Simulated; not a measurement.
# Te4Cu2V2, r2SCAN: a self-consistent calculation at fixed positions

Program: an electronic-structure code (development build), plane waves with its own PAW datasets. The cell is a known structure type with other elements put in, then strained and with its atoms displaced. It was generated, and needn't be a real material.

## Input

Lengths are in Å, energies in eV and positions fractional. Keys for the starting density, mixing and convergence are left out.

```yaml
crystal:
  lattice:
    - [0.023868, 5.973674, 0.023037]
    - [5.999931, 0.023868, -0.006315]
    - [3.018137, 2.976019, -5.891191]
  atoms:
    - { symbol: Te, position: [0.362053, 0.365537, 0.773951] }
    - { symbol: Te, position: [0.602878, 0.151851, 0.245431] }
    - { symbol: Te, position: [0.865568, 0.867887, 0.786625] }
    - { symbol: Te, position: [0.135237, 0.607773, 0.265905] }
    - { symbol: Cu, position: [0.028732, 0.024245, 0.987459] }
    - { symbol: Cu, position: [0.726507, 0.247244, 0.50098] }
    - { symbol: V, position: [0.536694, 0.489473, 0.994615] }
    - { symbol: V, position: [0.291448, 0.747194, 0.486351] }
kpoints:
  mp_grid: { grid: [4, 4, 3], shift: [0.5, 0.0, 0.0] }
magnetization:
  spin_polarized: false
scf:
  occupations: { method: fermi_dirac }
  lower_state_search: "off"
hamiltonian:
  pseudopotentials: { kind: paw }
  xc: r2scan
basis:
  ecutwfc: 500
```

## Result

- Free energy: -47074.2447 eV per cell, -5884.2806 eV per atom (its zero depends on the PAW datasets)
- Energy extrapolated to zero smearing: -47074.0554 eV per cell
- Valence electrons: 128
- k-points at the start of the run: 24
- Spin: not polarised

Electrons near each atom are the smooth valence density's integral over a sphere (radii in Å: Te 1.40, Cu 1.40, V 1.40). The spheres may overlap, only waves up to 11 Å⁻¹ are summed, and the values aren't ionic charges.

| Atom | Electrons |
|---|---|
| Te 1 | 14.39 |
| Te 2 | 14.48 |
| Te 3 | 14.26 |
| Te 4 | 14.22 |
| Cu 5 | 18.63 |
| Cu 6 | 18.45 |
| V 7 | 12.45 |
| V 8 | 12.07 |

Long-wave Fourier components of the smooth valence density, as its integral over the cell times exp(-iG·r), in electrons:

| h k l | d, Å | Re | Im |
|---|---|---|---|
| 0 0 1 | 5.899 | 4.20 | 0.47 |
| 0 1 1 | 5.353 | 6.92 | 6.24 |
| 1 0 0 | 5.346 | -0.68 | 3.70 |
| 0 1 0 | 5.343 | 3.66 | -12.3 |
| 1 0 1 | 5.313 | 8.66 | -1.97 |
| 1 1 1 | 4.250 | -0.18 | -5.57 |
| 1 -1 0 | 4.216 | 0.85 | -3.94 |
| 1 1 0 | 3.455 | 44.8 | 35.7 |
| 1 1 2 | 3.442 | 41.8 | -42.9 |
| 1 -1 -1 | 3.442 | 54.1 | -46.8 |
| 1 -1 1 | 3.419 | 51.1 | 39.0 |
| 1 0 -1 | 3.297 | 12.3 | -8.26 |
| 0 1 2 | 3.292 | 4.11 | -5.80 |
| 0 1 -1 | 3.286 | 8.18 | 0.25 |

This state isn't known to be the ground state.
